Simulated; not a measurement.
# O2H2Li2, PBE: a self-consistent calculation at fixed positions

Program: an electronic-structure code (development build), plane waves with its own PAW datasets. The cell is strained, with displaced atoms. It was generated, and needn't be a real material.

## Input

Lengths are in Å, energies in eV and positions fractional. Keys for the starting density, mixing and convergence are left out.

```yaml
crystal:
  lattice:
    - [3.529731, -0.011314, -0.035091]
    - [-0.011314, 3.614027, 0.041109]
    - [-0.042889, 0.050244, 4.385946]
  atoms:
    - { symbol: O, position: [0.98432, 0.494716, 0.17338] }
    - { symbol: O, position: [0.49863, 0.01703, 0.804744] }
    - { symbol: H, position: [0.989555, 0.510541, 0.39867] }
    - { symbol: H, position: [0.503782, 0.99011, 0.584595] }
    - { symbol: Li, position: [0.028821, 0.010405, 0.999349] }
    - { symbol: Li, position: [0.501854, 0.495776, 0.00096] }
kpoints:
  mp_grid: { grid: [5, 5, 4], shift: [0.0, 0.0, 0.5] }
magnetization:
  spin_polarized: false
scf:
  occupations: { method: fermi_dirac }
  lower_state_search: "off"
hamiltonian:
  pseudopotentials: { kind: paw }
  xc: pbe
basis:
  ecutwfc: 420
```

## Result

- Free energy: -1580.2922 eV per cell, -263.3820 eV per atom (its zero depends on the PAW datasets)
- Energy extrapolated to zero smearing: -1580.2922 eV per cell
- Valence electrons: 20
- k-points at the start of the run: 50
- Spin: not polarised

Electrons near each atom are the smooth valence density's integral over a sphere (radii in Å: O 0.95, H 0.66, Li 1.40). The spheres may overlap, only waves up to 11 Å⁻¹ are summed, and the values aren't ionic charges.

| Atom | Electrons |
|---|---|
| O 1 | 5.85 |
| O 2 | 5.86 |
| H 3 | 1.00 |
| H 4 | 1.04 |
| Li 5 | 3.75 |
| Li 6 | 3.79 |

Long-wave Fourier components of the smooth valence density, as its integral over the cell times exp(-iG·r), in electrons:

| h k l | d, Å | Re | Im |
|---|---|---|---|
| 0 0 1 | 4.385 | 7.77 | 0.26 |
| 0 1 0 | 3.613 | -0.03 | -0.84 |
| 1 0 0 | 3.529 | -0.06 | 0.16 |
| 0 1 1 | 2.820 | -0.28 | 8.24 |
| 1 0 -1 | 2.776 | 0.10 | 8.36 |
| 0 1 -1 | 2.758 | -0.90 | -8.91 |
| 1 0 1 | 2.723 | 0.97 | -8.52 |
| 1 -1 0 | 2.532 | -5.32 | -1.00 |
| 1 1 0 | 2.517 | -5.30 | -0.54 |
| 1 -1 -1 | 2.222 | 0.90 | -0.32 |
| 0 0 2 | 2.192 | -1.20 | -0.63 |
| 1 1 1 | 2.185 | 0.33 | -0.62 |
| 1 1 -1 | 2.181 | 1.74 | -0.28 |
| 1 -1 1 | 2.165 | 1.21 | -0.60 |

This state isn't known to be the ground state.
